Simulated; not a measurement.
# MgAlF5, r2SCAN: a self-consistent calculation at fixed positions

Program: an electronic-structure code (development build), plane waves with its own PAW datasets. The cell is strained, with displaced atoms. It was generated, and needn't be a real material.

## Input

Lengths are in Å, energies in eV and positions fractional. Keys for the starting density, mixing and convergence are left out.

```yaml
crystal:
  lattice:
    - [0.064405, -0.072744, 3.495705]
    - [3.745083, -3.059512, 1.876769]
    - [3.77927, 3.17654, -1.744651]
  atoms:
    - { symbol: Mg, position: [0.002779, 0.989649, 0.003523] }
    - { symbol: Al, position: [0.001953, 0.503584, 0.501178] }
    - { symbol: F, position: [0.000223, 0.740399, 0.737625] }
    - { symbol: F, position: [0.974987, 0.263575, 0.25149] }
    - { symbol: F, position: [0.513888, 0.494016, 0.49696] }
    - { symbol: F, position: [0.718405, 0.785821, 0.224178] }
    - { symbol: F, position: [0.281932, 0.209214, 0.79237] }
kpoints:
  mp_grid: { grid: [6, 4, 4], shift: [0.5, 0.5, 0.0] }
magnetization:
  spin_polarized: false
scf:
  occupations: { method: fermi_dirac }
  lower_state_search: "off"
hamiltonian:
  pseudopotentials: { kind: paw }
  xc: r2scan
basis:
  ecutwfc: 500
```

## Result

- Free energy: -6527.4682 eV per cell, -932.4955 eV per atom (its zero depends on the PAW datasets)
- Energy extrapolated to zero smearing: -6527.4682 eV per cell
- Valence electrons: 48
- k-points at the start of the run: 48
- Spin: not polarised

Electrons near each atom are the smooth valence density's integral over a sphere (radii in Å: Mg 1.40, Al 1.40, F 0.96). The spheres may overlap, only waves up to 11 Å⁻¹ are summed, and the values aren't ionic charges.

| Atom | Electrons |
|---|---|
| Mg 1 | 9.27 |
| Al 2 | 5.26 |
| F 3 | 6.83 |
| F 4 | 6.81 |
| F 5 | 6.90 |
| F 6 | 6.84 |
| F 7 | 6.81 |

Long-wave Fourier components of the smooth valence density, as its integral over the cell times exp(-iG·r), in electrons:

| h k l | d, Å | Re | Im |
|---|---|---|---|
| 0 0 1 | 4.841 | 2.65 | -0.46 |
| 0 1 0 | 4.689 | 2.62 | 0.34 |
| 0 1 1 | 3.759 | 14.3 | -0.07 |
| 1 1 0 | 3.212 | 1.02 | -0.10 |
| 1 0 -1 | 3.123 | -0.40 | -1.21 |
| 1 1 -1 | 3.094 | 10.3 | 1.04 |
| 0 1 -1 | 3.079 | 14.3 | -0.51 |
| 1 0 0 | 2.984 | 10.7 | 1.23 |
| 0 0 2 | 2.421 | -6.98 | 0.15 |
| 1 2 0 | 2.408 | -10.6 | 0.18 |
| 1 1 1 | 2.393 | -9.48 | -0.56 |
| 1 0 -2 | 2.370 | -9.75 | 0.46 |
| 0 1 2 | 2.348 | 4.77 | -0.30 |
| 0 2 0 | 2.344 | -6.57 | 1.12 |

This state isn't known to be the ground state.
